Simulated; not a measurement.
# K4ZnP2, r2SCANh: a self-consistent calculation at fixed positions

Program: an electronic-structure code (development build), plane waves with its own PAW datasets. The cell is a known structure type with other elements put in, at an estimated volume. It was generated, and needn't be a real material.

## Input

Lengths are in Å, energies in eV and positions fractional. Keys for the starting density, mixing and convergence are left out.

```yaml
crystal:
  lattice:
    - [5.670459, 0.0, 0.0]
    - [2.834835, 4.911444, 0.0]
    - [2.835102, 1.637148, 8.826998]
  atoms:
    - { symbol: K, position: [0.7912, 0.7912, 0.6264] }
    - { symbol: K, position: [0.2088, 0.2088, 0.3736] }
    - { symbol: K, position: [0.61521, 0.61521, 0.15437] }
    - { symbol: K, position: [0.38479, 0.38479, 0.84563] }
    - { symbol: Zn, position: [0.0, 0.0, 0.0] }
    - { symbol: P, position: [0.91465, 0.91465, 0.25605] }
    - { symbol: P, position: [0.08535, 0.08535, 0.74395] }
kpoints:
  mp_grid: { grid: [3, 3, 1], shift: [0, 0, 0] }
magnetization:
  spin_polarized: false
scf:
  occupations: { method: fermi_dirac }
hamiltonian:
  pseudopotentials: { kind: paw }
  xc: r2scanh
basis:
  ecutwfc: 500
```

## Result

The hybrid ran on the mesh above. Its free energy and density were then corrected to a 4×4×2 mesh, by adding the change that an r2SCAN run showed between the two meshes.

- Free energy: -11016.6185 eV per cell, -1573.8026 eV per atom (its zero depends on the PAW datasets)
- Valence electrons: 58
- k-points at the start of the run: 5
- Spin: not polarised

Electrons near each atom are the smooth valence density's integral over a sphere (radii in Å: K 1.40, Zn 1.40, P 1.39). The spheres may overlap, only waves up to 11 Å⁻¹ are summed, and the values aren't ionic charges.

| Atom | Electrons |
|---|---|
| K 1 | 7.83 |
| K 2 | 7.83 |
| K 3 | 7.83 |
| K 4 | 7.83 |
| Zn 5 | 11.40 |
| P 6 | 4.39 |
| P 7 | 4.39 |

Long-wave Fourier components of the smooth valence density, as its integral over the cell times exp(-iG·r), in electrons:

| h k l | d, Å | Re | Im |
|---|---|---|---|
| 0 0 1 | 8.827 | 8.83 | 0.00 |
| 0 1 0 | 4.829 | 9.89 | 0.00 |
| 1 0 0 | 4.829 | 9.89 | 0.00 |
| 1 1 1 | 4.828 | 9.89 | 0.00 |
| 0 1 1 | 4.605 | 3.47 | 0.00 |
| 1 0 1 | 4.605 | 3.47 | 0.00 |
| 1 1 0 | 4.604 | 3.47 | 0.00 |
| 0 0 2 | 4.413 | -2.09 | 0.00 |
| 0 1 -1 | 3.945 | 0.65 | 0.00 |
| 1 0 -1 | 3.944 | 0.65 | 0.00 |
| 1 1 2 | 3.944 | 0.65 | 0.00 |
| 0 1 2 | 3.601 | 26.1 | 0.00 |
| 1 0 2 | 3.601 | 26.1 | 0.00 |
| 1 1 -1 | 3.601 | 26.1 | 0.00 |

This state isn't known to be the ground state.
